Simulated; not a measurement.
# NaFeO2, PBE0: a self-consistent calculation at fixed positions

Program: an electronic-structure code (development build), plane waves with its own PAW datasets. The cell is a known structure type with other elements put in, at an estimated volume. It was generated, and needn't be a real material.

## Input

Lengths are in Å, energies in eV and positions fractional. Keys for the starting density, mixing and convergence are left out.

```yaml
crystal:
  lattice:
    - [1.397586, 2.420689, 0.0]
    - [-1.397586, 2.420689, 0.0]
    - [0.0, -1.613792, 5.158914]
  atoms:
    - { symbol: Na, position: [0.0, 0.0, 0.0] }
    - { symbol: Fe, position: [0.5, 0.5, 0.5], spin: 4.0 }
    - { symbol: O, position: [0.228, 0.228, 0.684] }
    - { symbol: O, position: [0.772, 0.772, 0.316] }
kpoints:
  mp_grid: { grid: [5, 5, 2], shift: [0, 0, 0] }
magnetization:
  spin_polarized: true
scf:
  occupations: { method: gaussian, width: 0.0205 }
hamiltonian:
  pseudopotentials: { kind: paw }
  xc: pbe0
basis:
  ecutwfc: 420
```

## Result

The hybrid ran on the mesh above. Its free energy and density were then corrected to a 7×7×4 mesh, by adding the change that a PBE run showed between the two meshes.

- Free energy: -7101.1984 eV per cell, -1775.2996 eV per atom (its zero depends on the PAW datasets)
- Valence electrons: 37
- k-points at the start of the run: 18
- Spin: collinear
- Total spin moment of the cell: about 1.0 μB

Electrons near each atom are the smooth valence density's integral over a sphere (radii in Å: Na 1.40, Fe 1.40, O 0.95). The spheres may overlap, only waves up to 11 Å⁻¹ are summed, and the values aren't ionic charges. The spin moments are the program's own, from other spheres that don't overlap.

| Atom | Electrons | Spin moment, μB |
|---|---|---|
| Na 1 | 8.70 | 0.00 |
| Fe 2 | 17.56 | 0.89 |
| O 3 | 5.89 | -0.01 |
| O 4 | 5.89 | -0.01 |

Long-wave Fourier components of the smooth valence density, as its integral over the cell times exp(-iG·r), in electrons:

| h k l | d, Å | Re | Im |
|---|---|---|---|
| 0 0 1 | 5.159 | -10.5 | 0.00 |
| 0 0 2 | 2.579 | 11.0 | 0.00 |
| 0 1 0 | 2.392 | -2.72 | 0.00 |
| 1 1 -1 | 2.392 | -2.72 | 0.00 |
| 1 0 0 | 2.392 | -2.72 | 0.00 |
| 0 1 -1 | 2.310 | 8.35 | 0.00 |
| 1 1 0 | 2.310 | 8.35 | 0.00 |
| 1 0 -1 | 2.310 | 8.35 | 0.00 |
| 0 1 1 | 2.052 | 19.5 | 0.00 |
| 1 1 -2 | 2.052 | 19.5 | 0.00 |
| 1 0 1 | 2.052 | 19.5 | 0.00 |
| 0 1 -2 | 1.907 | 0.68 | 0.00 |
| 1 1 1 | 1.907 | 0.68 | 0.00 |
| 1 0 -2 | 1.907 | 0.68 | 0.00 |

This state isn't known to be the ground state. A hybrid can settle in a wrong state on a partly filled d or f shell, so these values are doubtful.
